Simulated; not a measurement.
# CuBiP2Na4, a composed functional: a self-consistent calculation at fixed positions

Program: an electronic-structure code (development build), plane waves with its own PAW datasets. The cell is a crystal's, with a point defect. It was generated, and needn't be a real material.

## Input

Lengths are in Å, energies in eV and positions fractional. Keys for the starting density, mixing and convergence are left out.

```yaml
crystal:
  lattice:
    - [4.573931, 3.668955, 0.007268]
    - [4.573312, -3.668186, -0.016395]
    - [0.005579, -0.017967, -5.5913]
  atoms:
    - { symbol: Cu, position: [0.494632, 0.497245, 0.983114] }
    - { symbol: Bi, position: [0.478582, 0.497374, 0.486469] }
    - { symbol: P, position: [0.244449, 0.740948, 0.739776] }
    - { symbol: P, position: [0.745613, 0.254491, 0.241516] }
    - { symbol: Na, position: [0.70085, 0.946475, 0.762035] }
    - { symbol: Na, position: [0.301572, 0.036117, 0.28421] }
    - { symbol: Na, position: [0.96476, 0.676932, 0.25712] }
    - { symbol: Na, position: [0.037643, 0.308447, 0.742043] }
kpoints:
  mp_grid: { grid: [3, 3, 3], shift: [0.0, 0.0, 0.5] }
magnetization:
  spin_polarized: false
scf:
  occupations: { method: gaussian, width: 0.2988 }
  lower_state_search: "off"
hamiltonian:
  pseudopotentials: { kind: paw }
  xc: { exchange: slater, correlation: pbe }
basis:
  ecutwfc: 420
```

## Result

- Free energy: -25751.5111 eV per cell, -3218.9389 eV per atom (its zero depends on the PAW datasets)
- Energy extrapolated to zero smearing: -25751.4506 eV per cell
- Valence electrons: 80
- k-points at the start of the run: 14
- Spin: not polarised

Electrons near each atom are the smooth valence density's integral over a sphere (radii in Å: Cu 1.40, Bi 1.40, P 1.39, Na 1.40). The spheres may overlap, only waves up to 11 Å⁻¹ are summed, and the values aren't ionic charges.

| Atom | Electrons |
|---|---|
| Cu 1 | 18.62 |
| Bi 2 | 13.26 |
| P 3 | 4.62 |
| P 4 | 4.49 |
| Na 5 | 8.24 |
| Na 6 | 8.24 |
| Na 7 | 8.24 |
| Na 8 | 8.24 |

Long-wave Fourier components of the smooth valence density, as its integral over the cell times exp(-iG·r), in electrons:

| h k l | d, Å | Re | Im |
|---|---|---|---|
| 1 0 0 | 5.724 | -19.0 | -2.33 |
| 0 1 0 | 5.723 | -21.1 | 0.02 |
| 0 0 1 | 5.591 | 3.42 | 0.96 |
| 1 1 0 | 4.574 | 16.5 | 2.06 |
| 0 1 1 | 4.012 | -2.92 | -0.23 |
| 1 0 -1 | 4.007 | -1.54 | 3.84 |
| 1 0 1 | 3.992 | -11.2 | 2.54 |
| 0 1 -1 | 3.987 | -10.4 | 0.53 |
| 1 -1 0 | 3.668 | 16.9 | 1.47 |
| 1 1 1 | 3.544 | 6.79 | 1.81 |
| 1 1 -1 | 3.537 | 7.60 | 0.45 |
| 1 -1 -1 | 3.076 | 33.1 | -1.21 |
| 1 -1 1 | 3.058 | -19.4 | 3.57 |
| 2 0 0 | 2.862 | 19.5 | 2.74 |

This state isn't known to be the ground state.
